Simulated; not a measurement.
# Sr4N8Si4, r2SCAN: a self-consistent calculation at fixed positions

Program: an electronic-structure code (development build), plane waves with its own PAW datasets. The cell is strained, with displaced atoms. It was generated, and needn't be a real material.

## Input

Lengths are in Å, energies in eV and positions fractional. Keys for the starting density, mixing and convergence are left out.

```yaml
crystal:
  lattice:
    - [5.748288, 0.001196, 0.0044]
    - [0.001463, 7.047862, -0.000221]
    - [-2.10709, -0.000591, 4.848497]
  atoms:
    - { symbol: Sr, position: [0.329473, 0.571856, 0.161557] }
    - { symbol: Sr, position: [0.637348, 0.066774, 0.308218] }
    - { symbol: Sr, position: [0.667626, 0.430705, 0.829628] }
    - { symbol: Sr, position: [0.33293, 0.921006, 0.679655] }
    - { symbol: "N", position: [0.198724, 0.596887, 0.591092] }
    - { symbol: "N", position: [0.803185, 0.094393, 0.901789] }
    - { symbol: "N", position: [0.797333, 0.421089, 0.42122] }
    - { symbol: "N", position: [0.204134, 0.916948, 0.070733] }
    - { symbol: Si, position: [0.105277, 0.129913, 0.077458] }
    - { symbol: Si, position: [0.884663, 0.649322, 0.431064] }
    - { symbol: Si, position: [0.897754, 0.839425, 0.924678] }
    - { symbol: Si, position: [0.10773, 0.354676, 0.553515] }
    - { symbol: "N", position: [0.194221, 0.204719, 0.342217] }
    - { symbol: "N", position: [0.774363, 0.727258, 0.111437] }
    - { symbol: "N", position: [0.774009, 0.773614, 0.612551] }
    - { symbol: "N", position: [0.234278, 0.268489, 0.895792] }
kpoints:
  mp_grid: { grid: [4, 3, 4], shift: [0.0, 0.0, 0.0] }
magnetization:
  spin_polarized: false
scf:
  occupations: { method: fermi_dirac, width: 0.051 }
  lower_state_search: "off"
hamiltonian:
  pseudopotentials: { kind: paw }
  xc: r2scan
basis:
  ecutwfc: 500
```

## Result

- Free energy: -19872.1764 eV per cell, -1242.0110 eV per atom (its zero depends on the PAW datasets)
- Energy extrapolated to zero smearing: -19872.1764 eV per cell
- Valence electrons: 96
- k-points at the start of the run: 26
- Spin: not polarised

Electrons near each atom are the smooth valence density's integral over a sphere (radii in Å: Sr 1.40, N 1.02, Si 1.40). The spheres may overlap, only waves up to 11 Å⁻¹ are summed, and the values aren't ionic charges.

| Atom | Electrons |
|---|---|
| Sr 1 | 8.18 |
| Sr 2 | 8.17 |
| Sr 3 | 8.19 |
| Sr 4 | 8.21 |
| N 5 | 5.26 |
| N 6 | 5.25 |
| N 7 | 5.31 |
| N 8 | 5.41 |
| Si 9 | 8.12 |
| Si 10 | 6.95 |
| Si 11 | 6.58 |
| Si 12 | 5.81 |
| N 13 | 5.52 |
| N 14 | 5.37 |
| N 15 | 5.45 |
| N 16 | 5.19 |

Long-wave Fourier components of the smooth valence density, as the integral over the cell of the density times exp(-iG·r), in electrons:

| h k l | d, Å | Re | Im |
|---|---|---|---|
| 0 1 0 | 7.048 | 0.79 | 1.30 |
| 1 0 0 | 5.274 | 1.10 | -0.63 |
| 0 0 1 | 4.850 | 2.61 | -0.23 |
| 1 0 -1 | 4.595 | 0.29 | -1.71 |
| 1 1 0 | 4.223 | -2.81 | -2.00 |
| 1 -1 0 | 4.222 | 1.82 | -1.55 |
| 0 1 -1 | 3.996 | 6.12 | -0.68 |
| 0 1 1 | 3.995 | 3.06 | -2.20 |
| 1 1 -1 | 3.850 | 5.18 | -1.91 |
| 1 -1 -1 | 3.849 | 5.20 | 1.10 |
| 0 2 0 | 3.524 | 4.23 | -1.66 |
| 1 0 1 | 3.021 | -1.49 | -1.25 |
| 1 2 0 | 2.930 | -8.43 | -0.95 |
| 1 -2 0 | 2.929 | -6.05 | 0.50 |

This state isn't known to be the ground state.
